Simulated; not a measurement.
# Se4HgSn2, r2SCAN: a self-consistent calculation at fixed positions

Program: an electronic-structure code (development build), plane waves with its own PAW datasets. The cell is a known structure type with other elements put in, then strained and with its atoms displaced. It was generated, and needn't be a real material.

## Input

Lengths are in Å, energies in eV and positions fractional. Keys for the starting density, mixing and convergence are left out.

```yaml
crystal:
  lattice:
    - [0.004859, 5.621852, -0.033427]
    - [5.531292, 0.004859, 0.06001]
    - [2.70665, 2.847571, -5.738521]
  atoms:
    - { symbol: Se, position: [0.359231, 0.430239, 0.741783] }
    - { symbol: Se, position: [0.609834, 0.089871, 0.272761] }
    - { symbol: Se, position: [0.893223, 0.859447, 0.741158] }
    - { symbol: Se, position: [0.150381, 0.630698, 0.261332] }
    - { symbol: Hg, position: [0.010729, 0.01492, 0.959627] }
    - { symbol: Sn, position: [0.74712, 0.243271, 0.499863] }
    - { symbol: Sn, position: [0.494137, 0.515218, 0.979393] }
kpoints:
  mp_grid: { grid: [4, 4, 3], shift: [0.5, 0.0, 0.5] }
magnetization:
  spin_polarized: false
scf:
  occupations: { method: cold, width: 0.0137 }
  lower_state_search: "off"
hamiltonian:
  pseudopotentials: { kind: paw }
  xc: r2scan
basis:
  ecutwfc: 500
```

## Result

- Free energy: -47816.1451 eV per cell, -6830.8779 eV per atom (its zero depends on the PAW datasets)
- Energy extrapolated to zero smearing: -47816.1449 eV per cell
- Valence electrons: 112
- k-points at the start of the run: 24
- Spin: not polarised

Electrons near each atom are the smooth valence density's integral over a sphere (radii in Å: Se 1.40, Hg 1.40, Sn 1.40). The spheres may overlap, only waves up to 11 Å⁻¹ are summed, and the values aren't ionic charges.

| Atom | Electrons |
|---|---|
| Se 1 | 15.34 |
| Se 2 | 15.17 |
| Se 3 | 15.39 |
| Se 4 | 15.18 |
| Hg 5 | 18.85 |
| Sn 6 | 12.44 |
| Sn 7 | 12.57 |

Long-wave Fourier components of the smooth valence density, as its integral over the cell times exp(-iG·r), in electrons:

| h k l | d, Å | Re | Im |
|---|---|---|---|
| 0 0 1 | 5.750 | 12.1 | 5.93 |
| 1 0 1 | 5.074 | 6.05 | -5.70 |
| 1 0 0 | 5.027 | 4.79 | 5.06 |
| 0 1 0 | 5.027 | 4.48 | -4.07 |
| 0 1 1 | 4.943 | 1.98 | 7.42 |
| 1 1 1 | 3.946 | 14.4 | 2.31 |
| 1 -1 0 | 3.939 | 13.3 | 7.84 |
| 1 -1 1 | 3.286 | 31.7 | 49.7 |
| 1 1 0 | 3.264 | 32.2 | 42.8 |
| 1 1 2 | 3.243 | 25.6 | -38.4 |
| 1 -1 -1 | 3.214 | 31.0 | -47.5 |
| 1 0 2 | 3.185 | 2.89 | 13.6 |
| 0 1 -1 | 3.183 | 4.60 | 10.8 |
| 1 0 -1 | 3.150 | 5.09 | -15.7 |

This state isn't known to be the ground state.
